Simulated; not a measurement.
# NaNO2, PBE with spin-orbit coupling: a self-consistent calculation at fixed positions

Program: an electronic-structure code (development build), plane waves with its own PAW datasets. The cell matches entry 1010525 of the Crystallography Open Database, at 1.001 times its volume per atom.

## Input

Lengths are in Å, energies in eV and positions fractional. Keys for the starting density, mixing and convergence are left out.

```yaml
crystal:
  lattice:
    - [-1.77580154, 2.78125537, 2.68621247]
    - [1.77580154, -2.78125537, 2.68621247]
    - [1.77580154, 2.78125537, -2.68621247]
  atoms:
    - { symbol: Na, position: [0.583, 0.0, 0.583] }
    - { symbol: "N", position: [0.083, 0.0, 0.083] }
    - { symbol: O, position: [0.194, 0.194, 0.0] }
    - { symbol: O, position: [0.806, 0.806, 0.0] }
kpoints:
  mp_grid: { grid: [5, 6, 6], shift: [0.0, 0.5, 0.0] }
magnetization:
  noncollinear: true
  spin_orbit: true
scf:
  occupations: { method: fermi_dirac }
hamiltonian:
  pseudopotentials: { kind: paw_fr }
  xc: pbe
basis:
  ecutwfc: 420
```

## Result

- Free energy: -3002.1545 eV per cell, -750.5386 eV per atom (its zero depends on the PAW datasets)
- Energy extrapolated to zero smearing: -3002.1545 eV per cell
- Valence electrons: 26
- k-points at the start of the run: 90
- Spin: spinor wavefunctions, with every site's spin moment under 0.01 μB

Electrons near each atom are the smooth valence density's integral over a sphere (radii in Å: Na 1.40, N 1.02, O 0.95). The spheres may overlap, only waves up to 11 Å⁻¹ are summed, and the values aren't ionic charges.

| Atom | Electrons |
|---|---|
| Na 1 | 8.28 |
| N 2 | 7.00 |
| O 3 | 6.26 |
| O 4 | 6.26 |

Long-wave Fourier components of the smooth valence density, as its integral over the cell times exp(-iG·r), in electrons:

| h k l | d, Å | Re | Im |
|---|---|---|---|
| 1 0 0 | 3.864 | 0.21 | 1.66 |
| 0 1 -1 | 3.864 | 0.21 | -1.66 |
| 0 0 1 | 2.994 | 5.75 | 1.67 |
| 1 -1 0 | 2.994 | 5.75 | 1.67 |
| 0 1 0 | 2.963 | 12.8 | 0.00 |
| 1 0 -1 | 2.963 | 12.8 | 0.00 |
| 1 -1 1 | 2.781 | 12.7 | -8.08 |
| 1 1 -1 | 2.686 | 2.86 | 0.00 |
| 1 0 1 | 2.028 | 5.60 | -6.36 |
| 0 1 -2 | 2.028 | 5.60 | 6.36 |
| 1 -2 1 | 2.028 | 5.60 | -6.36 |
| 2 -1 0 | 2.028 | 5.60 | -6.36 |
| 0 2 -1 | 1.999 | -7.64 | -1.55 |
| 1 1 0 | 1.999 | -7.64 | 1.55 |

This state isn't known to be the ground state.
